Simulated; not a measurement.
# Y6Rh18B6, r2SCAN: a self-consistent calculation at fixed positions

Program: an electronic-structure code (development build), plane waves with its own PAW datasets. The cell is a slab in vacuum. It was generated, and needn't be a real material.

## Input

Lengths are in Å, energies in eV and positions fractional. Keys for the starting density, mixing and convergence are left out.

```yaml
crystal:
  lattice:
    - [5.896954, 0.0, 0.0]
    - [-2.944423, -5.11456, 0.0]
    - [0.0, 0.0, 30.21224419]
  atoms:
    - { symbol: "Y", position: [0.037815, 0.876727, 0.28364631] }
    - { symbol: "Y", position: [0.390509, 0.592549, 0.36099475] }
    - { symbol: "Y", position: [0.740124, 0.268963, 0.43698771] }
    - { symbol: "Y", position: [0.063312, 0.917403, 0.51617361] }
    - { symbol: "Y", position: [0.437889, 0.601178, 0.60226016] }
    - { symbol: "Y", position: [0.732414, 0.268021, 0.67889443] }
    - { symbol: Rh, position: [0.582463, 0.932575, 0.28180485] }
    - { symbol: Rh, position: [0.888077, 0.585837, 0.35817251] }
    - { symbol: Rh, position: [0.203946, 0.219405, 0.43728555] }
    - { symbol: Rh, position: [0.607143, 0.935408, 0.52004067] }
    - { symbol: Rh, position: [0.887227, 0.569149, 0.60173414] }
    - { symbol: Rh, position: [0.216178, 0.264652, 0.68010339] }
    - { symbol: Rh, position: [0.103471, 0.408234, 0.28134289] }
    - { symbol: Rh, position: [0.434006, 0.109721, 0.36729253] }
    - { symbol: Rh, position: [0.733546, 0.730803, 0.44261777] }
    - { symbol: Rh, position: [0.087012, 0.429302, 0.52278684] }
    - { symbol: Rh, position: [0.419026, 0.118286, 0.60042671] }
    - { symbol: Rh, position: [0.749549, 0.774215, 0.67749252] }
    - { symbol: Rh, position: [0.572404, 0.410018, 0.28665349] }
    - { symbol: Rh, position: [0.894831, 0.040542, 0.35716051] }
    - { symbol: Rh, position: [0.234881, 0.732772, 0.43676914] }
    - { symbol: Rh, position: [0.534529, 0.40001, 0.52501981] }
    - { symbol: Rh, position: [0.877449, 0.076925, 0.60341628] }
    - { symbol: Rh, position: [0.250989, 0.737959, 0.68253572] }
    - { symbol: B, position: [0.741719, 0.279001, 0.32722081] }
    - { symbol: B, position: [0.046023, 0.911956, 0.39830829] }
    - { symbol: B, position: [0.364404, 0.605753, 0.47530525] }
    - { symbol: B, position: [0.732941, 0.285835, 0.56114281] }
    - { symbol: B, position: [0.034333, 0.902303, 0.63701808] }
    - { symbol: B, position: [0.394319, 0.572352, 0.71865711] }
kpoints:
  mp_grid: { grid: [4, 4, 1], shift: [0.0, 0.5, 0.0] }
magnetization:
  spin_polarized: false
scf:
  occupations: { method: fermi_dirac }
  lower_state_search: "off"
hamiltonian:
  pseudopotentials: { kind: paw }
  xc: r2scan
efield:
  axis: 3
  dipole_correction: true
  amplitude: -0.073
basis:
  ecutwfc: 500
```

## Result

- Free energy: -139584.0775 eV per cell, -4652.8026 eV per atom (its zero depends on the PAW datasets)
- Energy extrapolated to zero smearing: -139583.7097 eV per cell
- Valence electrons: 390
- k-points at the start of the run: 8
- Spin: not polarised

Electrons near each atom are the smooth valence density's integral over a sphere (radii in Å: Y 1.40, Rh 1.40, B 1.15). The spheres may overlap, only waves up to 11 Å⁻¹ are summed, and the values aren't ionic charges.

| Atom | Electrons |
|---|---|
| Y 1 | 8.98 |
| Y 2 | 9.03 |
| Y 3 | 9.03 |
| Y 4 | 8.98 |
| Y 5 | 9.08 |
| Y 6 | 8.92 |
| Rh 7 | 16.18 |
| Rh 8 | 16.92 |
| Rh 9 | 16.56 |
| Rh 10 | 16.39 |
| Rh 11 | 16.77 |
| Rh 12 | 16.48 |
| Rh 13 | 16.16 |
| Rh 14 | 16.64 |
| Rh 15 | 16.53 |
| Rh 16 | 16.50 |
| Rh 17 | 16.55 |
| Rh 18 | 16.60 |
| Rh 19 | 16.42 |
| Rh 20 | 16.70 |
| Rh 21 | 16.82 |
| Rh 22 | 16.53 |
| Rh 23 | 16.60 |
| Rh 24 | 16.44 |
| B 25 | 3.74 |
| B 26 | 3.68 |
| B 27 | 3.69 |
| B 28 | 3.71 |
| B 29 | 3.50 |
| B 30 | 2.97 |

Long-wave Fourier components of the smooth valence density, as its integral over the cell times exp(-iG·r), in electrons:

| h k l | d, Å | Re | Im |
|---|---|---|---|
| 0 0 1 | 30.212 | -258 | -28.4 |
| 0 0 2 | 15.106 | 15.5 | 5.59 |
| 0 0 3 | 10.071 | 89.2 | 26.7 |
| 0 0 4 | 7.553 | -25.0 | -9.30 |
| 0 0 5 | 6.042 | -42.4 | -26.6 |
| 0 1 0 | 5.115 | -3.80 | -2.29 |
| 1 0 0 | 5.111 | -1.42 | 9.29 |
| 1 -1 0 | 5.107 | 8.54 | 5.79 |
| 0 1 1 | 5.043 | -5.37 | 2.24 |
| 0 1 -1 | 5.043 | 6.32 | 2.03 |
| 1 0 1 | 5.039 | 8.09 | -4.66 |
| 1 0 -1 | 5.039 | -8.20 | -9.06 |
| 1 -1 1 | 5.036 | -10.0 | 6.12 |
| 1 -1 -1 | 5.036 | -2.77 | -5.49 |

This state isn't known to be the ground state.
